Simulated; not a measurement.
# Cu2F4, r2SCAN +U: a self-consistent calculation at fixed positions

Program: an electronic-structure code (development build), plane waves with its own PAW datasets. The cell is strained, with displaced atoms. It was generated, and needn't be a real material.

## Input

Lengths are in Å, energies in eV and positions fractional. Keys for the starting density, mixing and convergence are left out.

```yaml
crystal:
  lattice:
    - [3.496636, -0.087846, 0.097316]
    - [-0.121296, 4.418153, 0.153029]
    - [0.704102, 0.139463, 4.634469]
  atoms:
    - { symbol: Cu, position: [0.983591, 0.982134, 0.012885] }
    - { symbol: Cu, position: [0.407202, 0.507703, 0.467272] }
    - { symbol: F, position: [0.936372, 0.330268, 0.33557] }
    - { symbol: F, position: [0.586343, 0.781368, 0.217014] }
    - { symbol: F, position: [0.00204, 0.711755, 0.715233] }
    - { symbol: F, position: [0.456058, 0.148827, 0.783279] }
kpoints:
  mp_grid: { grid: [5, 4, 4], shift: [0.0, 0.0, 0.0] }
magnetization:
  spin_polarized: true
scf:
  occupations: { method: tetrahedron }
hamiltonian:
  pseudopotentials: { kind: paw }
  xc: r2scan
  hubbard:
    projectors: all-electron-ortho-atomic
    sites: [{ species: Cu, l: d, u_eff: 4.89 }]
basis:
  ecutwfc: 500
```

## Result

- Free energy: -16498.0316 eV per cell, -2749.6719 eV per atom (its zero depends on the PAW datasets)
- Valence electrons: 66
- k-points at the start of the run: 42
- Spin: collinear
- Total spin moment of the cell: about 0.0 μB

Electrons near each atom are the smooth valence density's integral over a sphere (radii in Å: Cu 1.40, F 0.96). The spheres may overlap, only waves up to 11 Å⁻¹ are summed, and the values aren't ionic charges. The spin moments are the program's own, from other spheres that don't overlap.

| Atom | Electrons | Spin moment, μB |
|---|---|---|
| Cu 1 | 19.15 | -0.77 |
| Cu 2 | 19.32 | 0.78 |
| F 3 | 6.74 | 0.01 |
| F 4 | 6.97 | 0.01 |
| F 5 | 6.76 | -0.04 |
| F 6 | 6.73 | -0.02 |

Long-wave Fourier components of the smooth valence density, as its integral over the cell times exp(-iG·r), in electrons:

| h k l | d, Å | Re | Im |
|---|---|---|---|
| 0 0 1 | 4.604 | -1.73 | -3.85 |
| 0 1 0 | 4.406 | 0.34 | 4.32 |
| 1 0 0 | 3.437 | 3.05 | -3.12 |
| 0 1 1 | 3.301 | 32.4 | 7.66 |
| 0 1 -1 | 3.077 | 30.6 | -2.58 |
| 1 0 1 | 3.029 | 24.8 | 10.1 |
| 1 -1 0 | 2.797 | 19.5 | 6.25 |
| 1 1 0 | 2.631 | 15.7 | 9.00 |
| 1 0 -1 | 2.543 | 14.6 | 6.17 |
| 1 -1 1 | 2.507 | 22.8 | -12.7 |
| 1 1 1 | 2.485 | -12.9 | -6.87 |
| 0 0 2 | 2.302 | 9.16 | 5.12 |
| 1 -1 -1 | 2.289 | -12.0 | -3.66 |
| 0 2 0 | 2.203 | 12.5 | 0.72 |

This state isn't known to be the ground state.
